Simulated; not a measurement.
# Ta2Te8, PBEsol: a self-consistent calculation at fixed positions

Program: an electronic-structure code (development build), plane waves with its own PAW datasets. The cell is strained, with displaced atoms. It was generated, and needn't be a real material.

## Input

Lengths are in Å, energies in eV and positions fractional. Keys for the starting density, mixing and convergence are left out.

```yaml
crystal:
  lattice:
    - [6.47003, -0.021233, -0.002766]
    - [-0.021233, 6.50763, 0.042188]
    - [-0.002892, 0.044099, 6.732352]
  atoms:
    - { symbol: Ta, position: [0.998208, 0.990074, 0.21356] }
    - { symbol: Ta, position: [0.010425, 0.011974, 0.704048] }
    - { symbol: Te, position: [0.136761, 0.348513, 0.006492] }
    - { symbol: Te, position: [0.674756, 0.138368, 0.012682] }
    - { symbol: Te, position: [0.87914, 0.678582, 0.002008] }
    - { symbol: Te, position: [0.336827, 0.869675, 0.998745] }
    - { symbol: Te, position: [0.847647, 0.31834, 0.496946] }
    - { symbol: Te, position: [0.329331, 0.162159, 0.486003] }
    - { symbol: Te, position: [0.138483, 0.65723, 0.47693] }
    - { symbol: Te, position: [0.650793, 0.855149, 0.502455] }
kpoints:
  mp_grid: { grid: [3, 3, 3], shift: [0.5, 0.0, 0.0] }
magnetization:
  spin_polarized: false
scf:
  occupations: { method: fermi_dirac }
  lower_state_search: "off"
hamiltonian:
  pseudopotentials: { kind: paw }
  xc: pbesol
basis:
  ecutwfc: 420
```

## Result

- Free energy: -74826.4285 eV per cell, -7482.6429 eV per atom (its zero depends on the PAW datasets)
- Energy extrapolated to zero smearing: -74826.3530 eV per cell
- Valence electrons: 154
- k-points at the start of the run: 14
- Spin: not polarised

Electrons near each atom are the smooth valence density's integral over a sphere (radii in Å: Ta 1.40, Te 1.40). The spheres may overlap, only waves up to 11 Å⁻¹ are summed, and the values aren't ionic charges.

| Atom | Electrons |
|---|---|
| Ta 1 | 11.29 |
| Ta 2 | 11.15 |
| Te 3 | 14.13 |
| Te 4 | 14.17 |
| Te 5 | 14.23 |
| Te 6 | 14.15 |
| Te 7 | 14.16 |
| Te 8 | 14.14 |
| Te 9 | 14.10 |
| Te 10 | 14.08 |

Long-wave Fourier components of the smooth valence density, as its integral over the cell times exp(-iG·r), in electrons:

| h k l | d, Å | Re | Im |
|---|---|---|---|
| 0 0 1 | 6.732 | -0.50 | -5.26 |
| 0 1 0 | 6.507 | 28.7 | -1.29 |
| 1 0 0 | 6.470 | 29.8 | -1.26 |
| 0 1 1 | 4.709 | 1.53 | 3.04 |
| 1 0 -1 | 4.667 | 3.46 | 0.92 |
| 1 0 1 | 4.663 | 1.65 | -1.33 |
| 0 1 -1 | 4.649 | 0.78 | 2.54 |
| 1 -1 0 | 4.603 | -13.3 | 2.08 |
| 1 1 0 | 4.573 | -11.9 | 3.09 |
| 1 -1 -1 | 3.817 | -1.77 | -3.33 |
| 1 1 1 | 3.798 | 2.78 | 2.43 |
| 1 -1 1 | 3.783 | -4.03 | 0.34 |
| 1 1 -1 | 3.768 | -5.08 | 1.85 |
| 0 0 2 | 3.366 | 68.4 | -5.17 |

This state isn't known to be the ground state.
